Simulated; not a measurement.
# O2, PBE: a self-consistent calculation at fixed positions

Program: an electronic-structure code (development build), plane waves with its own PAW datasets. The system is an isolated atom, molecule or cluster in a periodic box.

## Input

Lengths are in Å, energies in eV and positions fractional. Keys for the starting density, mixing and convergence are left out.

```yaml
crystal:
  lattice:
    - [7.939057, 0.0, 0.0]
    - [0.0, 7.356296, 0.0]
    - [0.0, 0.0, 8.587947]
  atoms:
    - { symbol: O, position: [0.954489, 0.71174, 0.986696] }
    - { symbol: O, position: [0.796368, 0.635317, 0.092481] }
kpoints:
  mp_grid: { grid: [1, 1, 1], shift: [0.0, 0.0, 0.0] }
magnetization:
  spin_polarized: false
scf:
  occupations: { method: fermi_dirac }
  lower_state_search: "off"
hamiltonian:
  pseudopotentials: { kind: paw }
  xc: pbe
basis:
  ecutwfc: 420
```

## Result

- Free energy: -1126.3457 eV per cell, -563.1728 eV per atom (its zero depends on the PAW datasets)
- Energy extrapolated to zero smearing: -1126.2070 eV per cell
- Valence electrons: 12
- k-points at the start of the run: 1
- Spin: not polarised

Electrons near each atom are the smooth valence density's integral over a sphere (radii in Å: O 0.95). The spheres may overlap, only waves up to 11 Å⁻¹ are summed, and the values aren't ionic charges.

| Atom | Electrons |
|---|---|
| O 1 | 5.13 |
| O 2 | 5.13 |

Long-wave Fourier components of the smooth valence density, as its integral over the cell times exp(-iG·r), in electrons:

| h k l | d, Å | Re | Im |
|---|---|---|---|
| 0 0 1 | 8.588 | 10.5 | -2.66 |
| 1 0 0 | 7.939 | 7.09 | 7.05 |
| 0 1 0 | 7.356 | -5.04 | 9.68 |
| 1 0 1 | 5.830 | 9.18 | 5.43 |
| 1 0 -1 | 5.830 | 3.78 | 6.31 |
| 0 1 1 | 5.587 | -2.45 | 10.4 |
| 0 1 -1 | 5.587 | -6.02 | 6.74 |
| 1 1 0 | 5.396 | -7.55 | 2.40 |
| 1 -1 0 | 5.396 | 3.06 | -9.82 |
| 1 1 1 | 4.569 | -7.94 | 4.94 |
| 1 1 -1 | 4.569 | -4.93 | 0.29 |
| 1 -1 1 | 4.569 | 0.54 | -10.1 |
| 1 -1 -1 | 4.569 | 4.44 | -7.22 |
| 0 0 2 | 4.294 | 6.91 | -3.75 |

This state isn't known to be the ground state.
